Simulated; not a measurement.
# SrSbZr2F11, a composed functional: a self-consistent calculation at fixed positions

Program: an electronic-structure code (development build), plane waves with its own PAW datasets. The cell is a known structure type with other elements put in, at an estimated volume, with no exact symmetry. It was generated, and needn't be a real material.

## Input

Lengths are in Å, energies in eV and positions fractional. Keys for the starting density, mixing and convergence are left out.

```yaml
crystal:
  lattice:
    - [4.68321706, 3.56891606, -0.01217705]
    - [4.71474166, -3.61140361, -0.04458545]
    - [3.57617064, -0.04930974, -7.14424795]
  atoms:
    - { symbol: Sr, position: [0.994879, 0.004396, 0.988854] }
    - { symbol: Sb, position: [0.001291, 0.998019, 0.507464] }
    - { symbol: Zr, position: [0.494981, 0.495816, 0.764065] }
    - { symbol: Zr, position: [0.498849, 0.49632, 0.238868] }
    - { symbol: F, position: [0.506588, 0.485833, 0.499225] }
    - { symbol: F, position: [0.321669, 0.68419, 0.003312] }
    - { symbol: F, position: [0.661947, 0.341786, 0.993258] }
    - { symbol: F, position: [0.267817, 0.254863, 0.355602] }
    - { symbol: F, position: [0.756453, 0.739085, 0.64717] }
    - { symbol: F, position: [0.254642, 0.258091, 0.893865] }
    - { symbol: F, position: [0.735962, 0.735624, 0.11193] }
    - { symbol: F, position: [0.226324, 0.816125, 0.696707] }
    - { symbol: F, position: [0.206781, 0.768849, 0.291037] }
    - { symbol: F, position: [0.76959, 0.186584, 0.31035] }
    - { symbol: F, position: [0.80501, 0.20835, 0.69459] }
kpoints:
  mp_grid: { grid: [4, 4, 3], shift: [0.5, 0.0, 0.5] }
magnetization:
  spin_polarized: false
scf:
  occupations: { method: fermi_dirac }
  lower_state_search: "off"
hamiltonian:
  pseudopotentials: { kind: paw }
  xc: { exchange: r2scan, correlation: pbesol }
basis:
  ecutwfc: 500
```

## Result

- Free energy: -27416.2764 eV per cell, -1827.7518 eV per atom (its zero depends on the PAW datasets)
- Energy extrapolated to zero smearing: -27416.1127 eV per cell
- Valence electrons: 126
- k-points at the start of the run: 24
- Spin: not polarised

Electrons near each atom are the smooth valence density's integral over a sphere (radii in Å: Sr 1.40, Sb 1.40, Zr 1.40, F 0.96). The spheres may overlap, only waves up to 11 Å⁻¹ are summed, and the values aren't ionic charges.

| Atom | Electrons |
|---|---|
| Sr 1 | 8.16 |
| Sb 2 | 12.96 |
| Zr 3 | 10.15 |
| Zr 4 | 10.30 |
| F 5 | 6.81 |
| F 6 | 6.79 |
| F 7 | 6.80 |
| F 8 | 6.82 |
| F 9 | 6.79 |
| F 10 | 6.83 |
| F 11 | 6.83 |
| F 12 | 6.79 |
| F 13 | 6.78 |
| F 14 | 6.78 |
| F 15 | 6.79 |

Long-wave Fourier components of the smooth valence density, as its integral over the cell times exp(-iG·r), in electrons:

| h k l | d, Å | Re | Im |
|---|---|---|---|
| 0 0 1 | 7.122 | -2.99 | 1.07 |
| 0 1 0 | 5.462 | -5.30 | -0.41 |
| 1 0 0 | 5.442 | -6.98 | -0.43 |
| 0 1 1 | 5.151 | -9.35 | 3.32 |
| 1 0 1 | 5.086 | -9.92 | 1.36 |
| 1 1 1 | 4.646 | -2.85 | -0.66 |
| 1 1 0 | 4.189 | 51.0 | 1.24 |
| 1 0 -1 | 3.826 | -5.43 | -3.41 |
| 0 1 -1 | 3.813 | -7.29 | -0.31 |
| 1 1 2 | 3.649 | -3.44 | -1.22 |
| 1 -1 0 | 3.590 | 32.0 | -1.70 |
| 0 0 2 | 3.561 | 0.25 | 0.01 |
| 0 1 2 | 3.507 | 36.1 | -2.05 |
| 1 0 2 | 3.472 | 33.8 | -1.00 |

This state isn't known to be the ground state.
